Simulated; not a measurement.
# Mg8F15, r2SCAN: a self-consistent calculation at fixed positions

Program: an electronic-structure code (development build), plane waves with its own PAW datasets. The cell is a crystal's, with a point defect. It was generated, and needn't be a real material.

## Input

Lengths are in Å, energies in eV and positions fractional. Keys for the starting density, mixing and convergence are left out.

```yaml
crystal:
  lattice:
    - [4.61377107, 4.61377107, 0.0]
    - [-4.61377107, 4.61377107, 0.0]
    - [0.0, 0.0, 6.09017781]
  atoms:
    - { symbol: Mg, position: [0.0, 0.0, 0.0], spin: 0.3333 }
    - { symbol: Mg, position: [0.0, 0.0, 0.5], spin: 0.3333 }
    - { symbol: Mg, position: [0.5, 0.5, 0.0] }
    - { symbol: Mg, position: [0.5, 0.5, 0.5] }
    - { symbol: Mg, position: [0.5, 0.0, 0.25] }
    - { symbol: Mg, position: [0.5, 0.0, 0.75] }
    - { symbol: Mg, position: [0.0, 0.5, 0.25] }
    - { symbol: Mg, position: [0.0, 0.5, 0.75], spin: 0.3333 }
    - { symbol: F, position: [0.304, 0.0, 0.0] }
    - { symbol: F, position: [0.304, 0.0, 0.5] }
    - { symbol: F, position: [0.804, 0.5, 0.0] }
    - { symbol: F, position: [0.804, 0.5, 0.5] }
    - { symbol: F, position: [0.696, 0.0, 0.0] }
    - { symbol: F, position: [0.696, 0.0, 0.5] }
    - { symbol: F, position: [0.196, 0.5, 0.0] }
    - { symbol: F, position: [0.196, 0.5, 0.5] }
    - { symbol: F, position: [0.5, 0.696, 0.25] }
    - { symbol: F, position: [0.5, 0.696, 0.75] }
    - { symbol: F, position: [0.0, 0.196, 0.25] }
    - { symbol: F, position: [0.0, 0.196, 0.75] }
    - { symbol: F, position: [0.5, 0.304, 0.25] }
    - { symbol: F, position: [0.5, 0.304, 0.75] }
    - { symbol: F, position: [0.0, 0.804, 0.25] }
kpoints:
  mp_grid: { grid: [3, 3, 3], shift: [0.0, 0.0, 0.5] }
magnetization:
  spin_polarized: true
scf:
  occupations: { method: fermi_dirac, width: 0.0127 }
hamiltonian:
  pseudopotentials: { kind: paw }
  xc: r2scan
basis:
  ecutwfc: 500
```

## Result

- Free energy: -27598.8214 eV per cell, -1199.9488 eV per atom (its zero depends on the PAW datasets)
- Energy extrapolated to zero smearing: -27598.8214 eV per cell
- Valence electrons: 185
- k-points at the start of the run: 8
- Spin: collinear
- Total spin moment of the cell: about -1.1 μB

Electrons near each atom are the smooth valence density's integral over a sphere (radii in Å: Mg 1.40, F 0.96). The spheres may overlap, only waves up to 11 Å⁻¹ are summed, and the values aren't ionic charges. The spin moments are the program's own, from other spheres that don't overlap.

| Atom | Electrons | Spin moment, μB |
|---|---|---|
| Mg 1 | 9.69 | -0.02 |
| Mg 2 | 9.69 | -0.02 |
| Mg 3 | 9.88 | 0.00 |
| Mg 4 | 9.88 | 0.00 |
| Mg 5 | 9.89 | 0.00 |
| Mg 6 | 9.89 | 0.00 |
| Mg 7 | 9.88 | 0.00 |
| Mg 8 | 9.67 | -0.02 |
| F 9 | 6.81 | -0.01 |
| F 10 | 6.81 | -0.01 |
| F 11 | 6.81 | -0.01 |
| F 12 | 6.81 | -0.01 |
| F 13 | 6.81 | -0.01 |
| F 14 | 6.81 | -0.01 |
| F 15 | 6.81 | -0.01 |
| F 16 | 6.81 | -0.01 |
| F 17 | 6.81 | 0.00 |
| F 18 | 6.81 | -0.01 |
| F 19 | 6.81 | 0.00 |
| F 20 | 6.80 | -0.02 |
| F 21 | 6.81 | 0.00 |
| F 22 | 6.81 | 0.00 |
| F 23 | 6.81 | -0.01 |

Long-wave Fourier components of the smooth valence density, as its integral over the cell times exp(-iG·r), in electrons:

| h k l | d, Å | Re | Im |
|---|---|---|---|
| 0 1 0 | 6.525 | -2.21 | -6.24 |
| 1 0 0 | 6.525 | -6.65 | 0.00 |
| 0 0 1 | 6.090 | 0.00 | -6.59 |
| 1 1 0 | 4.614 | -2.09 | -5.93 |
| 1 -1 0 | 4.614 | -2.09 | 5.93 |
| 0 1 1 | 4.452 | 5.89 | -2.07 |
| 0 1 -1 | 4.452 | -5.89 | 2.07 |
| 1 0 1 | 4.452 | 0.00 | -6.27 |
| 1 0 -1 | 4.452 | 0.00 | 6.27 |
| 1 1 1 | 3.678 | 5.59 | -1.97 |
| 1 1 -1 | 3.678 | -5.59 | 1.97 |
| 1 -1 1 | 3.678 | -5.59 | -1.97 |
| 1 -1 -1 | 3.678 | 5.59 | 1.97 |
| 0 2 0 | 3.262 | 72.9 | -3.55 |

This state isn't known to be the ground state.
